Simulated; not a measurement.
# Li4Ge2Gd, PBE: a self-consistent calculation at fixed positions

Program: an electronic-structure code (development build), plane waves with its own PAW datasets. The cell is a known structure type with other elements put in, at an estimated volume. It was generated, and needn't be a real material.

## Input

Lengths are in Å, energies in eV and positions fractional. Keys for the starting density, mixing and convergence are left out.

```yaml
crystal:
  lattice:
    - [5.02757557, 0.0, 0.0]
    - [-2.51378779, 4.35400817, 0.0]
    - [-2.51378779, 1.45133639, 6.45405723]
  atoms:
    - { symbol: Li, position: [0.787, 0.213, 0.361] }
    - { symbol: Li, position: [0.213, 0.787, 0.639] }
    - { symbol: Li, position: [0.927, 0.073, 0.781] }
    - { symbol: Li, position: [0.073, 0.927, 0.219] }
    - { symbol: Ge, position: [0.635, 0.365, 0.905] }
    - { symbol: Ge, position: [0.365, 0.635, 0.095] }
    - { symbol: Gd, position: [0.5, 0.5, 0.5] }
kpoints:
  mp_grid: { grid: [4, 4, 3], shift: [0.0, 0.0, 0.0] }
magnetization:
  spin_polarized: true
scf:
  occupations: { method: fermi_dirac, width: 0.0152 }
hamiltonian:
  pseudopotentials: { kind: paw }
  xc: pbe
basis:
  ecutwfc: 420
```

## Result

- Free energy: -18740.4203 eV per cell, -2677.2029 eV per atom (its zero depends on the PAW datasets)
- Energy extrapolated to zero smearing: -18740.4199 eV per cell
- Valence electrons: 58
- k-points at the start of the run: 17
- Spin: collinear
- Total spin moment of the cell: about 8.0 μB

Electrons near each atom are the smooth valence density's integral over a sphere (radii in Å: Li 1.40, Ge 1.40, Gd 1.40). The spheres may overlap, only waves up to 11 Å⁻¹ are summed, and the values aren't ionic charges. The spin moments are the program's own, from other spheres that don't overlap.

| Atom | Electrons | Spin moment, μB |
|---|---|---|
| Li 1 | 2.63 | 0.04 |
| Li 2 | 2.63 | 0.04 |
| Li 3 | 2.57 | 0.02 |
| Li 4 | 2.57 | 0.02 |
| Ge 5 | 12.76 | 0.04 |
| Ge 6 | 12.76 | 0.04 |
| Gd 7 | 15.89 | 7.04 |

Long-wave Fourier components of the smooth valence density, as its integral over the cell times exp(-iG·r), in electrons:

| h k l | d, Å | Re | Im |
|---|---|---|---|
| 0 0 1 | 6.454 | 3.07 | 0.00 |
| 1 0 0 | 4.248 | -23.3 | 0.00 |
| 0 1 0 | 4.248 | -23.3 | 0.00 |
| 1 -1 -1 | 4.248 | -23.3 | 0.00 |
| 0 1 1 | 3.971 | 8.67 | 0.00 |
| 1 -1 0 | 3.971 | 8.65 | 0.00 |
| 1 0 -1 | 3.971 | 8.67 | 0.00 |
| 1 0 1 | 3.237 | -7.28 | 0.00 |
| 1 -1 -2 | 3.237 | -7.27 | 0.00 |
| 0 1 -1 | 3.237 | -7.28 | 0.00 |
| 0 0 2 | 3.227 | 13.9 | 0.00 |
| 1 -1 1 | 2.894 | -0.57 | 0.00 |
| 0 1 2 | 2.894 | -0.57 | 0.00 |
| 1 0 -2 | 2.894 | -0.57 | 0.00 |

This state isn't known to be the ground state.
